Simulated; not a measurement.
# Y2Ge2K2S8, PBEsol: a self-consistent calculation at fixed positions

Program: an electronic-structure code (development build), plane waves with its own PAW datasets. The cell is strained, with displaced atoms. It was generated, and needn't be a real material.

## Input

Lengths are in Å, energies in eV and positions fractional. Keys for the starting density, mixing and convergence are left out.

```yaml
crystal:
  lattice:
    - [6.53986, 0.031583, 0.040134]
    - [0.032629, 6.708231, -0.010422]
    - [-2.666627, -0.025973, 8.355107]
  atoms:
    - { symbol: "Y", position: [0.235751, 0.487449, 0.551145] }
    - { symbol: "Y", position: [0.775588, 0.988159, 0.483288] }
    - { symbol: Ge, position: [0.796145, 0.542863, 0.64697] }
    - { symbol: Ge, position: [0.228514, 0.965229, 0.355877] }
    - { symbol: K, position: [0.250984, 0.551883, 0.052943] }
    - { symbol: K, position: [0.730705, 0.991212, 0.909739] }
    - { symbol: S, position: [0.540708, 0.556971, 0.835878] }
    - { symbol: S, position: [0.449668, 0.004039, 0.155119] }
    - { symbol: S, position: [0.073885, 0.768161, 0.719421] }
    - { symbol: S, position: [0.97125, 0.245258, 0.26891] }
    - { symbol: S, position: [0.004818, 0.2384, 0.724461] }
    - { symbol: S, position: [0.035618, 0.737039, 0.305809] }
    - { symbol: S, position: [0.571198, 0.57079, 0.420268] }
    - { symbol: S, position: [0.389484, 0.107682, 0.541775] }
kpoints:
  mp_grid: { grid: [3, 3, 2], shift: [0.5, 0.0, 0.0] }
magnetization:
  spin_polarized: false
scf:
  occupations: { method: fermi_dirac, width: 0.0769 }
  lower_state_search: "off"
hamiltonian:
  pseudopotentials: { kind: paw }
  xc: pbesol
basis:
  ecutwfc: 420
```

## Result

- Free energy: -26221.4240 eV per cell, -1872.9589 eV per atom (its zero depends on the PAW datasets)
- Energy extrapolated to zero smearing: -26221.4232 eV per cell
- Valence electrons: 116
- k-points at the start of the run: 10
- Spin: not polarised

Electrons near each atom are the smooth valence density's integral over a sphere (radii in Å: Y 1.40, Ge 1.40, K 1.40, S 1.32). The spheres may overlap, only waves up to 11 Å⁻¹ are summed, and the values aren't ionic charges.

| Atom | Electrons |
|---|---|
| Y 1 | 8.84 |
| Y 2 | 8.70 |
| Ge 3 | 13.14 |
| Ge 4 | 13.87 |
| K 5 | 7.83 |
| K 6 | 7.81 |
| S 7 | 5.17 |
| S 8 | 5.12 |
| S 9 | 5.31 |
| S 10 | 5.20 |
| S 11 | 5.25 |
| S 12 | 5.61 |
| S 13 | 5.40 |
| S 14 | 5.72 |

Long-wave Fourier components of the smooth valence density, as the integral over the cell of the density times exp(-iG·r), in electrons:

| h k l | d, Å | Re | Im |
|---|---|---|---|
| 0 0 1 | 8.371 | -28.7 | 2.91 |
| 0 1 0 | 6.708 | 0.97 | 9.43 |
| 1 0 0 | 6.242 | 7.67 | -4.52 |
| 1 0 -1 | 5.921 | 12.6 | -0.88 |
| 0 1 -1 | 5.243 | -0.62 | 19.2 |
| 0 1 1 | 5.227 | -0.28 | -20.0 |
| 1 1 0 | 4.589 | 0.06 | -0.72 |
| 1 -1 0 | 4.551 | -1.42 | 0.12 |
| 1 1 -1 | 4.462 | 6.96 | 14.2 |
| 1 -1 -1 | 4.417 | -2.16 | 9.17 |
| 1 0 1 | 4.413 | -25.5 | 2.57 |
| 0 0 2 | 4.186 | 2.25 | 1.02 |
| 1 0 -2 | 4.085 | -15.5 | 1.76 |
| 1 1 1 | 3.694 | -0.33 | 4.65 |

This state isn't known to be the ground state.
